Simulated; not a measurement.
# Cl12Li2Fe2, r2SCAN: a self-consistent calculation at fixed positions

Program: an electronic-structure code (development build), plane waves with its own PAW datasets. The cell is a known structure type with other elements put in, then strained and with its atoms displaced. It was generated, and needn't be a real material.

## Input

Lengths are in Å, energies in eV and positions fractional. Keys for the starting density, mixing and convergence are left out.

```yaml
crystal:
  lattice:
    - [3.023521, 5.233531, 0.015442]
    - [-3.018255, 5.230491, 0.013307]
    - [0.004009, 0.031162, 11.401867]
  atoms:
    - { symbol: Cl, position: [0.364161, 0.955372, 0.632459] }
    - { symbol: Cl, position: [0.677977, 0.34205, 0.633701] }
    - { symbol: Cl, position: [0.971408, 0.681113, 0.630552] }
    - { symbol: Cl, position: [0.686875, 0.986167, 0.868318] }
    - { symbol: Cl, position: [0.957193, 0.360426, 0.863972] }
    - { symbol: Cl, position: [0.325163, 0.68228, 0.867062] }
    - { symbol: Cl, position: [0.658776, 0.022275, 0.366352] }
    - { symbol: Cl, position: [0.309248, 0.687991, 0.375837] }
    - { symbol: Cl, position: [0.032106, 0.310166, 0.371634] }
    - { symbol: Cl, position: [0.326206, 0.016938, 0.131732] }
    - { symbol: Cl, position: [0.998682, 0.670153, 0.131251] }
    - { symbol: Cl, position: [0.690072, 0.295486, 0.124792] }
    - { symbol: Li, position: [0.667111, 0.687259, 0.754121] }
    - { symbol: Li, position: [0.33662, 0.322155, 0.24952] }
    - { symbol: Fe, position: [0.003697, 0.977835, 0.744283] }
    - { symbol: Fe, position: [0.000603, 0.00017, 0.256976] }
kpoints:
  mp_grid: { grid: [4, 4, 2], shift: [0.0, 0.5, 0.5] }
magnetization:
  spin_polarized: false
scf:
  occupations: { method: fermi_dirac }
  lower_state_search: "off"
hamiltonian:
  pseudopotentials: { kind: paw }
  xc: r2scan
basis:
  ecutwfc: 500
```

## Result

- Free energy: -22394.4963 eV per cell, -1399.6560 eV per atom (its zero depends on the PAW datasets)
- Energy extrapolated to zero smearing: -22394.1036 eV per cell
- Valence electrons: 122
- k-points at the start of the run: 16
- Spin: not polarised

Electrons near each atom are the smooth valence density's integral over a sphere (radii in Å: Cl 1.28, Li 1.40, Fe 1.40). The spheres may overlap, only waves up to 11 Å⁻¹ are summed, and the values aren't ionic charges.

| Atom | Electrons |
|---|---|
| Cl 1 | 6.10 |
| Cl 2 | 6.07 |
| Cl 3 | 6.11 |
| Cl 4 | 6.11 |
| Cl 5 | 6.07 |
| Cl 6 | 6.08 |
| Cl 7 | 6.11 |
| Cl 8 | 6.09 |
| Cl 9 | 6.11 |
| Cl 10 | 6.08 |
| Cl 11 | 6.06 |
| Cl 12 | 6.08 |
| Li 13 | 3.43 |
| Li 14 | 3.08 |
| Fe 15 | 15.33 |
| Fe 16 | 15.38 |

Long-wave Fourier components of the smooth valence density, as its integral over the cell times exp(-iG·r), in electrons:

| h k l | d, Å | Re | Im |
|---|---|---|---|
| 0 0 1 | 11.402 | -1.30 | 0.68 |
| 0 0 2 | 5.701 | -38.3 | 0.29 |
| 1 0 0 | 5.234 | 26.8 | 1.77 |
| 1 1 0 | 5.232 | 25.5 | 1.23 |
| 0 1 0 | 5.230 | 28.0 | 3.29 |
| 1 1 1 | 4.765 | 3.35 | 1.34 |
| 1 0 1 | 4.763 | -7.10 | 0.71 |
| 0 1 1 | 4.758 | -10.6 | -3.19 |
| 1 0 -1 | 4.751 | 6.84 | 2.44 |
| 0 1 -1 | 4.750 | 8.24 | 1.51 |
| 1 1 -1 | 4.745 | -5.12 | 0.15 |
| 1 1 2 | 3.865 | -22.2 | -0.24 |
| 1 0 2 | 3.862 | -21.6 | 0.72 |
| 0 1 2 | 3.858 | -23.3 | -1.81 |

This state isn't known to be the ground state.
